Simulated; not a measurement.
# YSi2Co2, PBE: a self-consistent calculation at fixed positions

Program: an electronic-structure code (development build), plane waves with its own PAW datasets. The cell is a known structure type with other elements put in, at an estimated volume. It was generated, and needn't be a real material.

## Input

Lengths are in Å, energies in eV and positions fractional. Keys for the starting density, mixing and convergence are left out.

```yaml
crystal:
  lattice:
    - [0.0, 4.016368, 0.0]
    - [4.016368, 0.0, 0.0]
    - [2.008184, 2.008184, -4.941996]
  atoms:
    - { symbol: "Y", position: [0.0, 0.0, 0.0] }
    - { symbol: Si, position: [0.375, 0.375, 0.25] }
    - { symbol: Si, position: [0.625, 0.625, 0.75] }
    - { symbol: Co, position: [0.75, 0.25, 0.5] }
    - { symbol: Co, position: [0.25, 0.75, 0.5] }
kpoints:
  mp_grid: { grid: [5, 5, 4], shift: [0.5, 0.5, 0.5] }
magnetization:
  spin_polarized: false
scf:
  occupations: { method: fermi_dirac, width: 0.0557 }
  lower_state_search: "off"
hamiltonian:
  pseudopotentials: { kind: paw }
  xc: pbe
basis:
  ecutwfc: 420
```

## Result

- Free energy: -15376.4877 eV per cell, -3075.2975 eV per atom (its zero depends on the PAW datasets)
- Energy extrapolated to zero smearing: -15376.4660 eV per cell
- Valence electrons: 53
- k-points at the start of the run: 30
- Spin: not polarised

Electrons near each atom are the smooth valence density's integral over a sphere (radii in Å: Y 1.40, Si 1.40, Co 1.39). The spheres may overlap, only waves up to 11 Å⁻¹ are summed, and the values aren't ionic charges.

| Atom | Electrons |
|---|---|
| Y 1 | 8.85 |
| Si 2 | 3.64 |
| Si 3 | 3.64 |
| Co 4 | 16.79 |
| Co 5 | 16.79 |

Long-wave Fourier components of the smooth valence density, as its integral over the cell times exp(-iG·r), in electrons:

| h k l | d, Å | Re | Im |
|---|---|---|---|
| 0 0 1 | 4.942 | -22.2 | 0.00 |
| 0 1 0 | 3.721 | 4.03 | 0.00 |
| 0 1 1 | 3.721 | 4.03 | 0.00 |
| 1 0 0 | 3.721 | 4.03 | 0.00 |
| 1 0 1 | 3.721 | 4.03 | 0.00 |
| 1 1 1 | 2.840 | -17.8 | 0.00 |
| 1 -1 0 | 2.840 | -17.8 | 0.00 |
| 0 1 2 | 2.547 | 5.06 | 0.00 |
| 0 1 -1 | 2.547 | 5.06 | 0.00 |
| 1 0 2 | 2.547 | 5.06 | 0.00 |
| 1 0 -1 | 2.547 | 5.06 | 0.00 |
| 0 0 2 | 2.471 | 25.4 | 0.00 |
| 1 1 0 | 2.462 | 26.4 | 0.00 |
| 1 1 2 | 2.462 | 26.4 | 0.00 |

This state isn't known to be the ground state.
